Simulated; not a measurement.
# Er4Se8Ag4, PBE: a self-consistent calculation at fixed positions

Program: an electronic-structure code (development build), plane waves with its own PAW datasets. The cell is a crystal's, with a point defect. It was generated, and needn't be a real material.

## Input

Lengths are in Å, energies in eV and positions fractional. Keys for the starting density, mixing and convergence are left out.

```yaml
crystal:
  lattice:
    - [6.760306, -0.037857, 0.007701]
    - [-0.075989, 13.459031, -0.005385]
    - [0.004675, -0.001628, 4.087583]
  atoms:
    - { symbol: Er, position: [0.284744, 0.128952, 0.230664] }
    - { symbol: Se, position: [0.209294, 0.860133, 0.69849] }
    - { symbol: Er, position: [0.789503, 0.362595, 0.738314] }
    - { symbol: Er, position: [0.694603, 0.621282, 0.291757] }
    - { symbol: Se, position: [0.465793, 0.018567, 0.727704] }
    - { symbol: Se, position: [0.004931, 0.984061, 0.260298] }
    - { symbol: Se, position: [0.001525, 0.480386, 0.204221] }
    - { symbol: Se, position: [0.50067, 0.530107, 0.777656] }
    - { symbol: Se, position: [0.10154, 0.229673, 0.74874] }
    - { symbol: Er, position: [0.414228, 0.780388, 0.204923] }
    - { symbol: Se, position: [0.542861, 0.27505, 0.259543] }
    - { symbol: Se, position: [0.907111, 0.730227, 0.817299] }
    - { symbol: Ag, position: [0.309382, 0.38073, 0.994979] }
    - { symbol: Ag, position: [0.213611, 0.616885, 0.416223] }
    - { symbol: Ag, position: [0.812783, 0.114221, 0.024997] }
    - { symbol: Ag, position: [0.698059, 0.898985, 0.496893] }
kpoints:
  mp_grid: { grid: [3, 2, 5], shift: [0.5, 0.0, 0.0] }
magnetization:
  spin_polarized: false
scf:
  occupations: { method: fermi_dirac }
  lower_state_search: "off"
hamiltonian:
  pseudopotentials: { kind: paw }
  xc: pbe
basis:
  ecutwfc: 420
```

## Result

- Free energy: -122469.4991 eV per cell, -7654.3437 eV per atom (its zero depends on the PAW datasets)
- Energy extrapolated to zero smearing: -122468.3858 eV per cell
- Valence electrons: 292
- k-points at the start of the run: 16
- Spin: not polarised

Electrons near each atom are the smooth valence density's integral over a sphere (radii in Å: Er 1.40, Se 1.40, Ag 1.40). The spheres may overlap, only waves up to 11 Å⁻¹ are summed, and the values aren't ionic charges.

| Atom | Electrons |
|---|---|
| Er 1 | 20.16 |
| Se 2 | 15.00 |
| Er 3 | 19.97 |
| Er 4 | 20.13 |
| Se 5 | 15.10 |
| Se 6 | 15.14 |
| Se 7 | 15.17 |
| Se 8 | 15.18 |
| Se 9 | 15.17 |
| Er 10 | 20.18 |
| Se 11 | 15.23 |
| Se 12 | 14.94 |
| Ag 13 | 18.20 |
| Ag 14 | 18.06 |
| Ag 15 | 18.04 |
| Ag 16 | 18.11 |

Long-wave Fourier components of the smooth valence density, as the integral over the cell of the density times exp(-iG·r), in electrons:

| h k l | d, Å | Re | Im |
|---|---|---|---|
| 0 1 0 | 13.458 | -1.21 | -0.08 |
| 1 0 0 | 6.760 | -10.4 | -6.88 |
| 0 2 0 | 6.729 | 0.45 | -3.97 |
| 1 -1 0 | 6.068 | 6.04 | -0.02 |
| 1 1 0 | 6.014 | -0.86 | -13.3 |
| 1 -2 0 | 4.796 | 8.24 | 11.5 |
| 1 2 0 | 4.742 | 0.26 | 3.92 |
| 0 3 0 | 4.486 | 4.88 | -0.31 |
| 0 0 1 | 4.088 | 6.52 | -18.7 |
| 0 1 -1 | 3.912 | -17.3 | -31.7 |
| 0 1 1 | 3.910 | 2.72 | -33.9 |
| 1 -3 0 | 3.757 | 5.22 | 33.7 |
| 1 3 0 | 3.719 | -8.28 | 18.9 |
| 1 0 1 | 3.501 | -6.26 | 5.26 |

This state isn't known to be the ground state. Spin polarisation was switched off, and a magnetic state may lie much lower.
